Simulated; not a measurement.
# O8Sn2Hg4, r2SCAN: a self-consistent calculation at fixed positions

Program: an electronic-structure code (development build), plane waves with its own PAW datasets. The cell is a known structure type with other elements put in, at an estimated volume. It was generated, and needn't be a real material.

## Input

Lengths are in Å, energies in eV and positions fractional. Keys for the starting density, mixing and convergence are left out.

```yaml
crystal:
  lattice:
    - [-3.412342, 5.47587, 0.0]
    - [3.412342, 0.0, 5.935294]
    - [3.412342, 5.47587, 0.0]
  atoms:
    - { symbol: O, position: [0.2911, 0.084, 0.1729] }
    - { symbol: O, position: [0.7929, 0.084, 0.2431] }
    - { symbol: O, position: [0.2431, 0.416, 0.7929] }
    - { symbol: O, position: [0.1729, 0.416, 0.2911] }
    - { symbol: O, position: [0.7089, 0.916, 0.8271] }
    - { symbol: O, position: [0.2071, 0.916, 0.7569] }
    - { symbol: O, position: [0.7569, 0.584, 0.2071] }
    - { symbol: O, position: [0.8271, 0.584, 0.7089] }
    - { symbol: Sn, position: [0.125, 0.25, 0.125] }
    - { symbol: Sn, position: [0.875, 0.75, 0.875] }
    - { symbol: Hg, position: [0.4472, 0.25, 0.4472] }
    - { symbol: Hg, position: [0.8028, 0.25, 0.8028] }
    - { symbol: Hg, position: [0.5528, 0.75, 0.5528] }
    - { symbol: Hg, position: [0.1972, 0.75, 0.1972] }
kpoints:
  mp_grid: { grid: [4, 3, 4], shift: [0.0, 0.5, 0.0] }
magnetization:
  spin_polarized: false
scf:
  occupations: { method: fermi_dirac }
  lower_state_search: "off"
hamiltonian:
  pseudopotentials: { kind: paw }
  xc: r2scan
basis:
  ecutwfc: 500
```

## Result

- Free energy: -71925.4675 eV per cell, -5137.5334 eV per atom (its zero depends on the PAW datasets)
- Energy extrapolated to zero smearing: -71925.4674 eV per cell
- Valence electrons: 156
- k-points at the start of the run: 17
- Spin: not polarised

Electrons near each atom are the smooth valence density's integral over a sphere (radii in Å: O 0.95, Sn 1.40, Hg 1.40). The spheres may overlap, only waves up to 11 Å⁻¹ are summed, and the values aren't ionic charges.

| Atom | Electrons |
|---|---|
| O 1 | 5.76 |
| O 2 | 5.76 |
| O 3 | 5.76 |
| O 4 | 5.76 |
| O 5 | 5.76 |
| O 6 | 5.76 |
| O 7 | 5.76 |
| O 8 | 5.76 |
| Sn 9 | 13.97 |
| Sn 10 | 13.97 |
| Hg 11 | 18.44 |
| Hg 12 | 18.44 |
| Hg 13 | 18.44 |
| Hg 14 | 18.44 |

Long-wave Fourier components of the smooth valence density, as its integral over the cell times exp(-iG·r), in electrons:

| h k l | d, Å | Re | Im |
|---|---|---|---|
| 0 0 1 | 5.205 | 0.70 | 0.00 |
| 0 1 1 | 5.205 | -0.70 | 0.00 |
| 1 0 0 | 5.205 | 0.70 | 0.00 |
| 1 -1 0 | 5.205 | 0.70 | 0.00 |
| 1 -1 1 | 4.025 | -12.8 | 0.00 |
| 1 1 1 | 4.025 | 12.8 | 0.00 |
| 0 1 -1 | 3.267 | 8.92 | 0.00 |
| 0 2 1 | 3.267 | -8.92 | 0.00 |
| 1 1 0 | 3.267 | -8.92 | 0.00 |
| 1 -2 0 | 3.267 | -8.92 | 0.00 |
| 1 0 2 | 3.107 | -50.1 | 0.00 |
| 1 1 2 | 3.107 | -50.1 | 0.00 |
| 2 0 1 | 3.107 | -50.1 | 0.00 |
| 2 -1 1 | 3.107 | 50.1 | 0.00 |

This state isn't known to be the ground state.
